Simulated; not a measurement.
# RbBr, PBE with spin-orbit coupling: a self-consistent calculation at fixed positions

Program: an electronic-structure code (development build), plane waves with its own PAW datasets. The cell is a known structure type with other elements put in, at an estimated volume. It was generated, and needn't be a real material.

## Input

Lengths are in Å, energies in eV and positions fractional. Keys for the starting density, mixing and convergence are left out.

```yaml
crystal:
  lattice:
    - [4.197877, 0.0, 0.0]
    - [0.0, 4.197877, 0.0]
    - [0.0, 0.0, 4.197877]
  atoms:
    - { symbol: Rb, position: [0.0, 0.0, 0.0] }
    - { symbol: Br, position: [0.5, 0.5, 0.5] }
kpoints:
  mp_grid: { grid: [4, 4, 4], shift: [0.0, 0.0, 0.0] }
magnetization:
  noncollinear: true
  spin_orbit: true
scf:
  occupations: { method: fermi_dirac }
hamiltonian:
  pseudopotentials: { kind: paw_fr }
  xc: pbe
basis:
  ecutwfc: 420
```

## Result

- Free energy: -6054.8298 eV per cell, -3027.4149 eV per atom (its zero depends on the PAW datasets)
- Energy extrapolated to zero smearing: -6054.8298 eV per cell
- Valence electrons: 16
- k-points at the start of the run: 10
- Spin: spinor wavefunctions, with every site's spin moment under 0.01 μB

Electrons near each atom are the smooth valence density's integral over a sphere (radii in Å: Rb 1.40, Br 1.40). The spheres may overlap, only waves up to 11 Å⁻¹ are summed, and the values aren't ionic charges.

| Atom | Electrons |
|---|---|
| Rb 1 | 7.44 |
| Br 2 | 6.08 |

Long-wave Fourier components of the smooth valence density, as its integral over the cell times exp(-iG·r), in electrons:

| h k l | d, Å | Re | Im |
|---|---|---|---|
| 0 0 1 | 4.198 | 1.16 | 0.00 |
| 0 1 0 | 4.198 | 1.16 | 0.00 |
| 1 0 0 | 4.198 | 1.16 | 0.00 |
| 0 1 1 | 2.968 | 6.94 | 0.00 |
| 0 1 -1 | 2.968 | 6.94 | 0.00 |
| 1 0 1 | 2.968 | 6.94 | 0.00 |
| 1 0 -1 | 2.968 | 6.94 | 0.00 |
| 1 1 0 | 2.968 | 6.94 | 0.00 |
| 1 -1 0 | 2.968 | 6.94 | 0.00 |
| 1 1 1 | 2.424 | 1.35 | 0.00 |
| 1 1 -1 | 2.424 | 1.35 | 0.00 |
| 1 -1 1 | 2.424 | 1.35 | 0.00 |
| 1 -1 -1 | 2.424 | 1.35 | 0.00 |
| 0 0 2 | 2.099 | 3.05 | 0.00 |

This state isn't known to be the ground state.
